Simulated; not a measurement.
# F2Ba2O2Pd, r2SCAN: a self-consistent calculation at fixed positions

Program: an electronic-structure code (development build), plane waves with its own PAW datasets. The cell is disordered. It was generated, and needn't be a real material.

## Input

Lengths are in Å, energies in eV and positions fractional. Keys for the starting density, mixing and convergence are left out.

```yaml
crystal:
  lattice:
    - [4.064238, 0.666742, 0.912157]
    - [1.315376, 5.705011, -0.975296]
    - [0.165612, -0.592866, 5.717794]
  atoms:
    - { symbol: F, position: [0.514455, 0.297977, 0.421257] }
    - { symbol: F, position: [0.580608, 0.319054, 0.137726] }
    - { symbol: Ba, position: [0.294873, 0.974178, 0.189322] }
    - { symbol: Ba, position: [0.131239, 0.440045, 0.899331] }
    - { symbol: O, position: [0.773382, 0.334866, 0.59851] }
    - { symbol: O, position: [0.693975, 0.992452, 0.48086] }
    - { symbol: Pd, position: [0.919751, 0.979734, 0.785001] }
kpoints:
  mp_grid: { grid: [5, 4, 4], shift: [0.5, 0.5, 0.5] }
magnetization:
  spin_polarized: false
scf:
  occupations: { method: fermi_dirac }
  lower_state_search: "off"
hamiltonian:
  pseudopotentials: { kind: paw }
  xc: r2scan
basis:
  ecutwfc: 500
```

## Result

- Free energy: -21665.5550 eV per cell, -3095.0793 eV per atom (its zero depends on the PAW datasets)
- Energy extrapolated to zero smearing: -21665.4700 eV per cell
- Valence electrons: 64
- k-points at the start of the run: 40
- Spin: not polarised

Electrons near each atom are the smooth valence density's integral over a sphere (radii in Å: F 0.96, Ba 1.40, O 0.95, Pd 1.40). The spheres may overlap, only waves up to 11 Å⁻¹ are summed, and the values aren't ionic charges.

| Atom | Electrons |
|---|---|
| F 1 | 6.73 |
| F 2 | 6.77 |
| Ba 3 | 7.43 |
| Ba 4 | 7.42 |
| O 5 | 5.51 |
| O 6 | 5.54 |
| Pd 7 | 17.26 |

Long-wave Fourier components of the smooth valence density, as the integral over the cell of the density times exp(-iG·r), in electrons:

| h k l | d, Å | Re | Im |
|---|---|---|---|
| 0 1 0 | 5.228 | 13.9 | -15.8 |
| 0 0 1 | 5.226 | -0.41 | 7.50 |
| 0 1 -1 | 4.619 | 1.91 | -2.26 |
| 1 1 0 | 3.897 | 15.0 | 16.0 |
| 1 0 0 | 3.744 | 1.63 | 11.6 |
| 1 0 1 | 3.698 | -0.74 | 11.6 |
| 1 1 1 | 3.263 | -5.25 | 3.35 |
| 0 1 1 | 3.170 | -5.67 | 10.6 |
| 1 1 -1 | 3.002 | 3.30 | -8.17 |
| 1 -1 1 | 2.823 | -9.04 | 8.62 |
| 0 2 -1 | 2.770 | 4.64 | -12.6 |
| 0 1 -2 | 2.770 | -6.52 | -8.93 |
| 1 2 0 | 2.737 | 9.86 | -1.63 |
| 1 0 -1 | 2.647 | 11.5 | -24.1 |

This state isn't known to be the ground state.
